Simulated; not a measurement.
# Gd2As2, a composed functional: a self-consistent calculation at fixed positions

Program: an electronic-structure code (development build), plane waves with its own PAW datasets. The cell is disordered. It was generated, and needn't be a real material.

## Input

Lengths are in Å, energies in eV and positions fractional. Keys for the starting density, mixing and convergence are left out.

```yaml
crystal:
  lattice:
    - [4.250789, -2.229328, -0.207945]
    - [0.810787, 3.68992, 0.352598]
    - [0.231728, 0.68139, 6.061806]
  atoms:
    - { symbol: Gd, position: [0.963554, 0.505493, 0.596345] }
    - { symbol: Gd, position: [0.400643, 0.330811, 0.238324] }
    - { symbol: As, position: [0.007336, 0.786326, 0.011864] }
    - { symbol: As, position: [0.486896, 0.890772, 0.811477] }
kpoints:
  mp_grid: { grid: [4, 5, 3], shift: [0.5, 0.0, 0.5] }
magnetization:
  spin_polarized: false
scf:
  occupations: { method: fermi_dirac }
  lower_state_search: "off"
hamiltonian:
  pseudopotentials: { kind: paw }
  xc: { exchange: b88, correlation: pbe }
basis:
  ecutwfc: 420
```

## Result

- Free energy: -28445.3282 eV per cell, -7111.3321 eV per atom (its zero depends on the PAW datasets)
- Energy extrapolated to zero smearing: -28444.5199 eV per cell
- Valence electrons: 66
- k-points at the start of the run: 30
- Spin: not polarised

Electrons near each atom are the smooth valence density's integral over a sphere (radii in Å: Gd 1.40, As 1.40). The spheres may overlap, only waves up to 11 Å⁻¹ are summed, and the values aren't ionic charges.

| Atom | Electrons |
|---|---|
| Gd 1 | 15.89 |
| Gd 2 | 15.89 |
| As 3 | 14.08 |
| As 4 | 14.04 |

Long-wave Fourier components of the smooth valence density, as the integral over the cell of the density times exp(-iG·r), in electrons:

| h k l | d, Å | Re | Im |
|---|---|---|---|
| 0 0 1 | 5.970 | 7.01 | 4.90 |
| 1 0 0 | 4.631 | 2.32 | -6.60 |
| 1 0 -1 | 3.670 | 4.45 | -8.99 |
| 1 0 1 | 3.649 | -11.3 | 1.63 |
| 0 1 0 | 3.583 | -6.70 | 7.84 |
| 0 1 1 | 3.386 | -1.23 | 18.5 |
| 1 -1 0 | 3.275 | -7.55 | -12.1 |
| 1 -1 -1 | 3.129 | 17.3 | 18.0 |
| 0 0 2 | 2.985 | -4.02 | -5.99 |
| 0 1 -1 | 2.832 | 26.7 | 4.83 |
| 1 -1 1 | 2.668 | -1.12 | -26.3 |
| 0 1 2 | 2.559 | -5.24 | 26.1 |
| 1 1 0 | 2.534 | -13.8 | 9.60 |
| 1 0 -2 | 2.516 | 23.7 | 20.5 |

This state isn't known to be the ground state. Spin polarisation was switched off, and a magnetic state may lie much lower.
